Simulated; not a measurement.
# Y2Sb4Ag2, PBE: a self-consistent calculation at fixed positions

Program: an electronic-structure code (development build), plane waves with its own PAW datasets. The cell is a known structure type with other elements put in, at an estimated volume. It was generated, and needn't be a real material.

## Input

Lengths are in Å, energies in eV and positions fractional. Keys for the starting density, mixing and convergence are left out.

```yaml
crystal:
  lattice:
    - [4.316973, 0.0, 0.0]
    - [0.0, 4.316973, 0.0]
    - [0.0, 0.0, 10.580409]
  atoms:
    - { symbol: "Y", position: [0.25, 0.25, 0.2651] }
    - { symbol: "Y", position: [0.75, 0.75, 0.7349] }
    - { symbol: Sb, position: [0.25, 0.25, 0.8148] }
    - { symbol: Sb, position: [0.75, 0.75, 0.1852] }
    - { symbol: Ag, position: [0.75, 0.25, 0.0] }
    - { symbol: Ag, position: [0.25, 0.75, 0.0] }
    - { symbol: Sb, position: [0.75, 0.25, 0.5] }
    - { symbol: Sb, position: [0.25, 0.75, 0.5] }
kpoints:
  mp_grid: { grid: [4, 4, 2], shift: [0.0, 0.0, 0.5] }
magnetization:
  spin_polarized: false
scf:
  occupations: { method: gaussian, width: 0.2256 }
  lower_state_search: "off"
hamiltonian:
  pseudopotentials: { kind: paw }
  xc: pbe
basis:
  ecutwfc: 420
```

## Result

- Free energy: -48821.5199 eV per cell, -6102.6900 eV per atom (its zero depends on the PAW datasets)
- Energy extrapolated to zero smearing: -48821.4929 eV per cell
- Valence electrons: 120
- k-points at the start of the run: 6
- Spin: not polarised

Electrons near each atom are the smooth valence density's integral over a sphere (radii in Å: Y 1.40, Sb 1.40, Ag 1.40). The spheres may overlap, only waves up to 11 Å⁻¹ are summed, and the values aren't ionic charges.

| Atom | Electrons |
|---|---|
| Y 1 | 8.83 |
| Y 2 | 8.83 |
| Sb 3 | 13.20 |
| Sb 4 | 13.20 |
| Ag 5 | 18.05 |
| Ag 6 | 18.05 |
| Sb 7 | 13.13 |
| Sb 8 | 13.13 |

Long-wave Fourier components of the smooth valence density, as its integral over the cell times exp(-iG·r), in electrons:

| h k l | d, Å | Re | Im |
|---|---|---|---|
| 0 0 1 | 10.580 | 17.5 | 0.00 |
| 0 0 2 | 5.290 | 24.4 | 0.00 |
| 0 1 1 | 3.997 | 6.33 | 0.00 |
| 0 1 -1 | 3.997 | -6.33 | 0.00 |
| 1 0 1 | 3.997 | 6.33 | 0.00 |
| 1 0 -1 | 3.997 | -6.33 | 0.00 |
| 0 0 3 | 3.527 | -7.32 | 0.00 |
| 0 1 2 | 3.345 | 16.3 | 0.00 |
| 0 1 -2 | 3.345 | -16.3 | 0.00 |
| 1 0 2 | 3.345 | 16.3 | 0.00 |
| 1 0 -2 | 3.345 | -16.3 | 0.00 |
| 1 1 0 | 3.053 | 15.0 | 0.00 |
| 1 -1 0 | 3.053 | -15.0 | 0.00 |
| 1 1 1 | 2.933 | 1.48 | 0.00 |

This state isn't known to be the ground state.
